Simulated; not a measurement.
# Os2P4, r2SCAN +U: a self-consistent calculation at fixed positions

Program: an electronic-structure code (development build), plane waves with its own PAW datasets. The cell is strained, with displaced atoms. It was generated, and needn't be a real material.

## Input

Lengths are in Å, energies in eV and positions fractional. Keys for the starting density, mixing and convergence are left out.

```yaml
crystal:
  lattice:
    - [5.162995, 0.00955, -0.002747]
    - [0.011032, 5.941091, 0.003575]
    - [-0.001569, 0.001768, 2.94254]
  atoms:
    - { symbol: Os, position: [0.001401, 0.008117, 0.018123] }
    - { symbol: Os, position: [0.498642, 0.495581, 0.522636] }
    - { symbol: P, position: [0.172531, 0.369034, 0.97708] }
    - { symbol: P, position: [0.843363, 0.632744, 0.996663] }
    - { symbol: P, position: [0.662027, 0.122706, 0.497958] }
    - { symbol: P, position: [0.343191, 0.870136, 0.504139] }
kpoints:
  mp_grid: { grid: [4, 3, 6], shift: [0.5, 0.5, 0.0] }
magnetization:
  spin_polarized: true
  magnetic_field: 2.18
scf:
  occupations: { method: gaussian, width: 0.0126 }
hamiltonian:
  pseudopotentials: { kind: paw }
  xc: r2scan
  hubbard:
    projectors: all-electron-ortho-atomic
    sites: [{ species: Os, l: d, u: 2.88, j: 0.57 }]
basis:
  ecutwfc: 500
```

## Result

- Free energy: -25831.0383 eV per cell, -4305.1731 eV per atom (its zero depends on the PAW datasets)
- Energy extrapolated to zero smearing: -25831.0383 eV per cell
- Valence electrons: 52
- k-points at the start of the run: 36
- Spin: collinear, with every site's spin moment under 0.01 μB

Electrons near each atom are the smooth valence density's integral over a sphere (radii in Å: Os 1.40, P 1.39). The spheres may overlap, only waves up to 11 Å⁻¹ are summed, and the values aren't ionic charges.

| Atom | Electrons |
|---|---|
| Os 1 | 15.34 |
| Os 2 | 15.34 |
| P 3 | 5.06 |
| P 4 | 4.85 |
| P 5 | 5.02 |
| P 6 | 4.94 |

Long-wave Fourier components of the smooth valence density, as the integral over the cell of the density times exp(-iG·r), in electrons:

| h k l | d, Å | Re | Im |
|---|---|---|---|
| 0 1 0 | 5.941 | 0.16 | -0.95 |
| 1 0 0 | 5.163 | -0.19 | -0.34 |
| 1 1 0 | 3.904 | 18.6 | 0.05 |
| 1 -1 0 | 3.890 | 19.0 | 0.42 |
| 0 2 0 | 2.970 | 17.5 | -0.41 |
| 0 0 1 | 2.942 | 0.02 | 0.56 |
| 0 1 1 | 2.638 | 12.3 | -2.39 |
| 0 1 -1 | 2.636 | 12.2 | 1.97 |
| 2 0 0 | 2.582 | 13.1 | 0.17 |
| 1 2 0 | 2.579 | 3.64 | -1.40 |
| 1 -2 0 | 2.571 | -3.81 | 1.25 |
| 1 0 -1 | 2.558 | 17.5 | 1.84 |
| 1 0 1 | 2.555 | 17.8 | -1.97 |
| 2 1 0 | 2.371 | -2.21 | -0.70 |

This state isn't known to be the ground state.
